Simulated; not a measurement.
# Y, HSE06: a self-consistent calculation at fixed positions

Program: an electronic-structure code (development build), plane waves with its own PAW datasets. The system is an isolated atom, molecule or cluster in a periodic box.

## Input

Lengths are in Å, energies in eV and positions fractional. Keys for the starting density, mixing and convergence are left out.

```yaml
crystal:
  lattice:
    - [7.930134, 0.0, 0.0]
    - [0.0, 8.127008, 0.0]
    - [0.0, 0.0, 7.74286]
  atoms:
    - { symbol: "Y", position: [0.5, 0.5, 0.5], spin: 1.0 }
kpoints:
  mp_grid: { grid: [1, 1, 1], shift: [0, 0, 0] }
magnetization:
  spin_polarized: true
scf:
  occupations: { method: fermi_dirac }
hamiltonian:
  pseudopotentials: { kind: paw }
  xc: hse06
basis:
  ecutwfc: 420
```

## Result

- Free energy: -3847.4149 eV per cell, -3847.4149 eV per atom (its zero depends on the PAW datasets)
- Energy extrapolated to zero smearing: -3847.4147 eV per cell
- Valence electrons: 11
- k-points at the start of the run: 1
- Spin: collinear
- Total spin moment of the cell: about 1.0 μB

Electrons near each atom are the smooth valence density's integral over a sphere (radii in Å: Y 1.40). The spheres may overlap, only waves up to 11 Å⁻¹ are summed, and the values aren't ionic charges. The spin moments are the program's own, from other spheres that don't overlap.

| Atom | Electrons | Spin moment, μB |
|---|---|---|
| Y 1 | 8.69 | 0.99 |

Long-wave Fourier components of the smooth valence density, as its integral over the cell times exp(-iG·r), in electrons:

| h k l | d, Å | Re | Im |
|---|---|---|---|
| 0 1 0 | 8.127 | -9.46 | 0.00 |
| 1 0 0 | 7.930 | -9.38 | 0.00 |
| 0 0 1 | 7.743 | -9.34 | 0.00 |
| 1 1 0 | 5.676 | 8.25 | 0.00 |
| 1 -1 0 | 5.676 | 8.25 | 0.00 |
| 0 1 1 | 5.606 | 8.27 | 0.00 |
| 0 1 -1 | 5.606 | 8.27 | 0.00 |
| 1 0 1 | 5.540 | 8.22 | 0.00 |
| 1 0 -1 | 5.540 | 8.22 | 0.00 |
| 1 1 1 | 4.578 | -7.37 | 0.00 |
| 1 1 -1 | 4.578 | -7.37 | 0.00 |
| 1 -1 1 | 4.578 | -7.37 | 0.00 |
| 1 -1 -1 | 4.578 | -7.37 | 0.00 |
| 0 2 0 | 4.064 | 6.89 | 0.00 |

This state isn't known to be the ground state.
